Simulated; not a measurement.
# CsTa3O10Ca2, r2SCAN: a self-consistent calculation at fixed positions

Program: an electronic-structure code (development build), plane waves with its own PAW datasets. The cell is strained, with displaced atoms. It was generated, and needn't be a real material.

## Input

Lengths are in Å, energies in eV and positions fractional. Keys for the starting density, mixing and convergence are left out.

```yaml
crystal:
  lattice:
    - [3.88575357, 0.05556016, 0.01376404]
    - [0.05556016, 3.89770052, 0.05188877]
    - [0.05430921, 0.2047391, 15.94261076]
  atoms:
    - { symbol: Cs, position: [0.5130074, 0.50138968, 0.50663202] }
    - { symbol: Ta, position: [0.99040091, 0.00185923, 0.99816861] }
    - { symbol: Ta, position: [0.03396611, 0.99778931, 0.27888679] }
    - { symbol: Ta, position: [0.98532462, 0.01622337, 0.72216824] }
    - { symbol: O, position: [0.99308437, 0.49667417, 0.2561017] }
    - { symbol: O, position: [0.50303281, 0.0004389, 0.25419474] }
    - { symbol: O, position: [0.98663585, 0.50907596, 0.74640561] }
    - { symbol: O, position: [0.52518531, 0.99137989, 0.74271507] }
    - { symbol: O, position: [0.96583569, 0.99307015, 0.1241324] }
    - { symbol: O, position: [0.02098873, 0.98551051, 0.88063952] }
    - { symbol: O, position: [0.00600572, 0.98435674, 0.39227549] }
    - { symbol: O, position: [0.98777119, 0.00149056, 0.61101478] }
    - { symbol: Ca, position: [0.51399541, 0.49183253, 0.14623641] }
    - { symbol: Ca, position: [0.48847953, 0.51499581, 0.85362772] }
    - { symbol: O, position: [0.01554653, 0.49903013, 0.00463388] }
    - { symbol: O, position: [0.50528027, 0.99382919, 0.00215315] }
kpoints:
  mp_grid: { grid: [5, 5, 2], shift: [0.5, 0.5, 0.5] }
magnetization:
  spin_polarized: false
scf:
  occupations: { method: fermi_dirac }
  lower_state_search: "off"
hamiltonian:
  pseudopotentials: { kind: paw }
  xc: r2scan
basis:
  ecutwfc: 500
```

## Result

- Free energy: -44871.3857 eV per cell, -2804.4616 eV per atom (its zero depends on the PAW datasets)
- Energy extrapolated to zero smearing: -44871.3857 eV per cell
- Valence electrons: 128
- k-points at the start of the run: 25
- Spin: not polarised

Electrons near each atom are the smooth valence density's integral over a sphere (radii in Å: Cs 1.40, Ta 1.40, O 0.95, Ca 1.40). The spheres may overlap, only waves up to 11 Å⁻¹ are summed, and the values aren't ionic charges.

| Atom | Electrons |
|---|---|
| Cs 1 | 6.69 |
| Ta 2 | 12.25 |
| Ta 3 | 12.05 |
| Ta 4 | 12.26 |
| O 5 | 5.83 |
| O 6 | 5.86 |
| O 7 | 5.84 |
| O 8 | 5.88 |
| O 9 | 5.73 |
| O 10 | 5.79 |
| O 11 | 5.72 |
| O 12 | 5.76 |
| Ca 13 | 8.31 |
| Ca 14 | 8.30 |
| O 15 | 5.86 |
| O 16 | 5.87 |

Long-wave Fourier components of the smooth valence density, as its integral over the cell times exp(-iG·r), in electrons:

| h k l | d, Å | Re | Im |
|---|---|---|---|
| 0 0 1 | 15.938 | 21.7 | 0.17 |
| 0 0 2 | 7.969 | -16.0 | -0.85 |
| 0 0 3 | 5.313 | 10.7 | 0.39 |
| 0 0 4 | 3.985 | 24.6 | -0.34 |
| 0 1 0 | 3.896 | 27.3 | 1.30 |
| 1 0 0 | 3.885 | 27.1 | 1.88 |
| 0 1 1 | 3.807 | 0.65 | 0.40 |
| 1 0 1 | 3.780 | -0.67 | 0.17 |
| 1 0 -1 | 3.768 | 2.63 | 0.07 |
| 0 1 -1 | 3.762 | 1.34 | 0.52 |
| 0 1 2 | 3.536 | -6.65 | 0.72 |
| 1 0 2 | 3.501 | -0.51 | 0.51 |
| 1 0 -2 | 3.483 | -8.72 | -1.03 |
| 0 1 -2 | 3.464 | -2.72 | 0.01 |

This state isn't known to be the ground state.
